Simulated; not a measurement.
# K4Sn4Sb4, r2SCAN: a self-consistent calculation at fixed positions

Program: an electronic-structure code (development build), plane waves with its own PAW datasets. The cell is a slab in vacuum. It was generated, and needn't be a real material.

## Input

Lengths are in Å, energies in eV and positions fractional. Keys for the starting density, mixing and convergence are left out.

```yaml
crystal:
  lattice:
    - [13.418536, 0.0, 0.0]
    - [-0.007656, -4.323256, 0.0]
    - [0.0, 0.0, 23.40462429]
  atoms:
    - { symbol: K, position: [0.693897, 0.578667, 0.42203038] }
    - { symbol: K, position: [0.703887, 0.084177, 0.58484662] }
    - { symbol: K, position: [0.210438, 0.093886, 0.47886158] }
    - { symbol: K, position: [0.212646, 0.623654, 0.63682391] }
    - { symbol: Sn, position: [0.000995, 0.100063, 0.36317609] }
    - { symbol: Sn, position: [0.005572, 0.583794, 0.53147368] }
    - { symbol: Sn, position: [0.502462, 0.063109, 0.36515091] }
    - { symbol: Sn, position: [0.488992, 0.60216, 0.5294506] }
    - { symbol: Sb, position: [0.386346, 0.60027, 0.42286227] }
    - { symbol: Sb, position: [0.402272, 0.096657, 0.58565504] }
    - { symbol: Sb, position: [0.896011, 0.091115, 0.47420944] }
    - { symbol: Sb, position: [0.896527, 0.610342, 0.63366528] }
kpoints:
  mp_grid: { grid: [2, 4, 1], shift: [0.0, 0.5, 0.0] }
magnetization:
  spin_polarized: false
scf:
  occupations: { method: gaussian, width: 0.1351 }
  lower_state_search: "off"
hamiltonian:
  pseudopotentials: { kind: paw }
  xc: r2scan
efield:
  axis: 3
  dipole_correction: true
basis:
  ecutwfc: 500
```

## Result

- Free energy: -56321.0450 eV per cell, -4693.4204 eV per atom (its zero depends on the PAW datasets)
- Energy extrapolated to zero smearing: -56320.9970 eV per cell
- Valence electrons: 152
- k-points at the start of the run: 4
- Spin: not polarised

Electrons near each atom are the smooth valence density's integral over a sphere (radii in Å: K 1.40, Sn 1.40, Sb 1.40). The spheres may overlap, only waves up to 11 Å⁻¹ are summed, and the values aren't ionic charges.

| Atom | Electrons |
|---|---|
| K 1 | 7.81 |
| K 2 | 7.82 |
| K 3 | 7.83 |
| K 4 | 7.80 |
| Sn 5 | 11.99 |
| Sn 6 | 12.21 |
| Sn 7 | 12.09 |
| Sn 8 | 12.26 |
| Sb 9 | 13.10 |
| Sb 10 | 13.16 |
| Sb 11 | 13.09 |
| Sb 12 | 12.98 |

Long-wave Fourier components of the smooth valence density, as its integral over the cell times exp(-iG·r), in electrons:

| h k l | d, Å | Re | Im |
|---|---|---|---|
| 0 0 1 | 23.405 | -126 | -0.37 |
| 1 0 0 | 13.418 | -1.02 | -1.88 |
| 0 0 2 | 11.702 | 64.2 | -0.68 |
| 1 0 1 | 11.641 | 1.98 | 9.00 |
| 1 0 -1 | 11.641 | 2.56 | -5.30 |
| 1 0 2 | 8.819 | -3.26 | -9.81 |
| 1 0 -2 | 8.819 | -3.95 | 6.47 |
| 0 0 3 | 7.801 | -3.35 | 2.92 |
| 1 0 3 | 6.745 | 0.32 | 3.03 |
| 1 0 -3 | 6.745 | 0.53 | -0.46 |
| 2 0 0 | 6.709 | 36.9 | 35.6 |
| 2 0 1 | 6.449 | -36.0 | -44.9 |
| 2 0 -1 | 6.449 | -22.9 | -15.2 |
| 0 0 4 | 5.851 | -27.0 | -4.67 |

This state isn't known to be the ground state.
